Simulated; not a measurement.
# Yb2As2, r2SCAN: a self-consistent calculation at fixed positions

Program: an electronic-structure code (development build), plane waves with its own PAW datasets. The cell is a known structure type with other elements put in, at an estimated volume. It was generated, and needn't be a real material.

## Input

Lengths are in Å, energies in eV and positions fractional. Keys for the starting density, mixing and convergence are left out.

```yaml
crystal:
  lattice:
    - [2.933238, 2.933238, 5.866476]
    - [5.866476, 2.933238, 2.933238]
    - [2.933238, 5.866476, 2.933238]
  atoms:
    - { symbol: Yb, position: [0.25, 0.25, 0.25], spin: 1.0 }
    - { symbol: Yb, position: [0.75, 0.75, 0.75], spin: -1.0 }
    - { symbol: As, position: [0.0, 0.0, 0.0] }
    - { symbol: As, position: [0.5, 0.5, 0.5] }
kpoints:
  mp_grid: { grid: [5, 5, 5], shift: [0.0, 0.0, 0.0] }
magnetization:
  spin_polarized: true
scf:
  occupations: { method: fermi_dirac }
hamiltonian:
  pseudopotentials: { kind: paw }
  xc: r2scan
basis:
  ecutwfc: 500
```

## Result

- Free energy: -37346.5745 eV per cell, -9336.6436 eV per atom (its zero depends on the PAW datasets)
- Energy extrapolated to zero smearing: -37346.4809 eV per cell
- Valence electrons: 78
- k-points at the start of the run: 63 (the crystal's symmetry wasn't imposed)
- Spin: collinear
- Total spin moment of the cell: about 0.0 μB

Electrons near each atom are the smooth valence density's integral over a sphere (radii in Å: Yb 1.40, As 1.40). The spheres may overlap, only waves up to 11 Å⁻¹ are summed, and the values aren't ionic charges. The spin moments are the program's own, from other spheres that don't overlap.

| Atom | Electrons | Spin moment, μB |
|---|---|---|
| Yb 1 | 21.93 | 0.50 |
| Yb 2 | 21.93 | -0.50 |
| As 3 | 14.20 | 0.00 |
| As 4 | 14.20 | 0.00 |

Long-wave Fourier components of the smooth valence density, as its integral over the cell times exp(-iG·r), in electrons:

| h k l | d, Å | Re | Im |
|---|---|---|---|
| 2 2 2 | 3.387 | -13.1 | 0.00 |
| 0 1 1 | 3.387 | -13.1 | 0.00 |
| 1 0 1 | 3.387 | -13.1 | 0.00 |
| 1 1 0 | 3.387 | -13.1 | 0.00 |
| 1 1 2 | 2.933 | 52.2 | 0.00 |
| 1 2 1 | 2.933 | 52.2 | 0.00 |
| 2 1 1 | 2.933 | 52.2 | 0.00 |
| 2 3 3 | 2.074 | 39.4 | 0.00 |
| 3 3 2 | 2.074 | 39.4 | 0.00 |
| 3 2 3 | 2.074 | 39.4 | 0.00 |
| 1 0 -1 | 2.074 | 39.4 | 0.00 |
| 0 1 -1 | 2.074 | 39.4 | 0.00 |
| 1 -1 0 | 2.074 | 39.4 | 0.00 |
| 1 2 3 | 1.769 | -8.19 | 0.00 |

This state isn't known to be the ground state.
